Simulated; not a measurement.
# Os2Si2La, HSE06: a self-consistent calculation at fixed positions

Program: an electronic-structure code (development build), plane waves with its own PAW datasets. The cell is strained, with displaced atoms. It was generated, and needn't be a real material.

## Input

Lengths are in Å, energies in eV and positions fractional. Keys for the starting density, mixing and convergence are left out.

```yaml
crystal:
  lattice:
    - [0.010904, 4.248241, 0.029734]
    - [4.245165, 0.010904, -0.032271]
    - [2.166691, 2.093955, -5.126106]
  atoms:
    - { symbol: Os, position: [0.734955, 0.26227, 0.494912] }
    - { symbol: Os, position: [0.221433, 0.739512, 0.506088] }
    - { symbol: Si, position: [0.378941, 0.362322, 0.257775] }
    - { symbol: Si, position: [0.650523, 0.626639, 0.727557] }
    - { symbol: La, position: [0.999379, 0.994617, 0.992604] }
kpoints:
  mp_grid: { grid: [3, 3, 2], shift: [0, 0, 0] }
magnetization:
  spin_polarized: false
scf:
  occupations: { method: fermi_dirac }
hamiltonian:
  pseudopotentials: { kind: paw }
  xc: hse06
basis:
  ecutwfc: 420
```

## Result

The hybrid ran on the mesh above. Its free energy and density were then corrected to a 5×5×4 mesh, by adding the change that a PBE run showed between the two meshes.

- Free energy: -30302.3944 eV per cell, -6060.4789 eV per atom (its zero depends on the PAW datasets)
- Valence electrons: 51
- k-points at the start of the run: 10
- Spin: not polarised

Electrons near each atom are the smooth valence density's integral over a sphere (radii in Å: Os 1.40, Si 1.40, La 1.40). The spheres may overlap, only waves up to 11 Å⁻¹ are summed, and the values aren't ionic charges.

| Atom | Electrons |
|---|---|
| Os 1 | 15.04 |
| Os 2 | 15.05 |
| Si 3 | 3.82 |
| Si 4 | 3.98 |
| La 5 | 8.17 |

Long-wave Fourier components of the smooth valence density, as its integral over the cell times exp(-iG·r), in electrons:

| h k l | d, Å | Re | Im |
|---|---|---|---|
| 0 0 1 | 5.124 | -19.3 | 0.42 |
| 1 0 0 | 3.944 | 4.34 | 0.40 |
| 0 1 1 | 3.943 | 4.10 | 0.25 |
| 1 0 1 | 3.905 | 3.03 | 0.39 |
| 0 1 0 | 3.901 | 1.60 | 0.12 |
| 1 1 1 | 3.011 | -12.0 | -2.07 |
| 1 -1 0 | 2.995 | -11.9 | -3.07 |
| 0 1 2 | 2.681 | 4.33 | 0.56 |
| 1 0 -1 | 2.680 | 3.14 | -0.49 |
| 1 0 2 | 2.644 | 3.75 | 0.23 |
| 0 1 -1 | 2.642 | 5.90 | -0.06 |
| 1 -1 -1 | 2.609 | 18.0 | 2.10 |
| 1 1 2 | 2.597 | 18.0 | 2.31 |
| 1 1 0 | 2.595 | 17.9 | 2.15 |

This state isn't known to be the ground state.
